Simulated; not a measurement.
# GeSOH, r2SCAN: a self-consistent calculation at fixed positions

Program: an electronic-structure code (development build), plane waves with its own PAW datasets. The system is an isolated atom, molecule or cluster in a periodic box.

## Input

Lengths are in Å, energies in eV and positions fractional. Keys for the starting density, mixing and convergence are left out.

```yaml
crystal:
  lattice:
    - [12.433382, 0.0, 0.0]
    - [0.0, 12.433382, 0.0]
    - [0.0, 0.0, 12.433382]
  atoms:
    - { symbol: Ge, position: [0.5, 0.5, 0.5], spin: 1.0 }
    - { symbol: S, position: [0.5, 0.5, 0.662397428], spin: 0.0 }
    - { symbol: O, position: [0.5, 0.5, 0.354254144], spin: 0.0 }
    - { symbol: H, position: [0.5, 0.570777201, 0.321278403], spin: 0.0 }
kpoints:
  mp_grid: { grid: [1, 1, 1], shift: [0.0, 0.0, 0.0] }
magnetization:
  spin_polarized: true
scf:
  occupations: { method: fermi_dirac }
hamiltonian:
  pseudopotentials: { kind: paw }
  xc: r2scan
basis:
  ecutwfc: 500
```

## Result

- Free energy: -5790.2348 eV per cell, -1447.5587 eV per atom (its zero depends on the PAW datasets)
- Energy extrapolated to zero smearing: -5790.2339 eV per cell
- Valence electrons: 27
- k-points at the start of the run: 1
- Spin: collinear
- Total spin moment of the cell: about 1.0 μB

Electrons near each atom are the smooth valence density's integral over a sphere (radii in Å: Ge 1.40, S 1.32, O 0.95, H 0.66). The spheres may overlap, only waves up to 11 Å⁻¹ are summed, and the values aren't ionic charges. The spin moments are the program's own, from other spheres that don't overlap.

| Atom | Electrons | Spin moment, μB |
|---|---|---|
| Ge 1 | 13.30 | 0.08 |
| S 2 | 5.31 | 0.17 |
| O 3 | 5.83 | 0.10 |
| H 4 | 1.03 | 0.00 |

Long-wave Fourier components of the smooth valence density, as its integral over the cell times exp(-iG·r), in electrons:

| h k l | d, Å | Re | Im |
|---|---|---|---|
| 0 0 1 | 12.433 | -20.5 | -0.53 |
| 0 1 0 | 12.433 | -26.1 | 0.29 |
| 1 0 0 | 12.433 | -26.1 | 0.00 |
| 0 1 1 | 8.792 | 20.1 | 0.50 |
| 0 1 -1 | 8.792 | 19.6 | -0.76 |
| 1 0 1 | 8.792 | 19.9 | 0.67 |
| 1 0 -1 | 8.792 | 19.9 | -0.67 |
| 1 1 0 | 8.792 | 25.3 | -0.28 |
| 1 -1 0 | 8.792 | 25.3 | 0.28 |
| 1 1 1 | 7.178 | -19.6 | -0.63 |
| 1 1 -1 | 7.178 | -19.1 | 0.88 |
| 1 -1 1 | 7.178 | -19.1 | -0.88 |
| 1 -1 -1 | 7.178 | -19.6 | 0.63 |
| 0 0 2 | 6.217 | 8.04 | 1.50 |

This state isn't known to be the ground state.
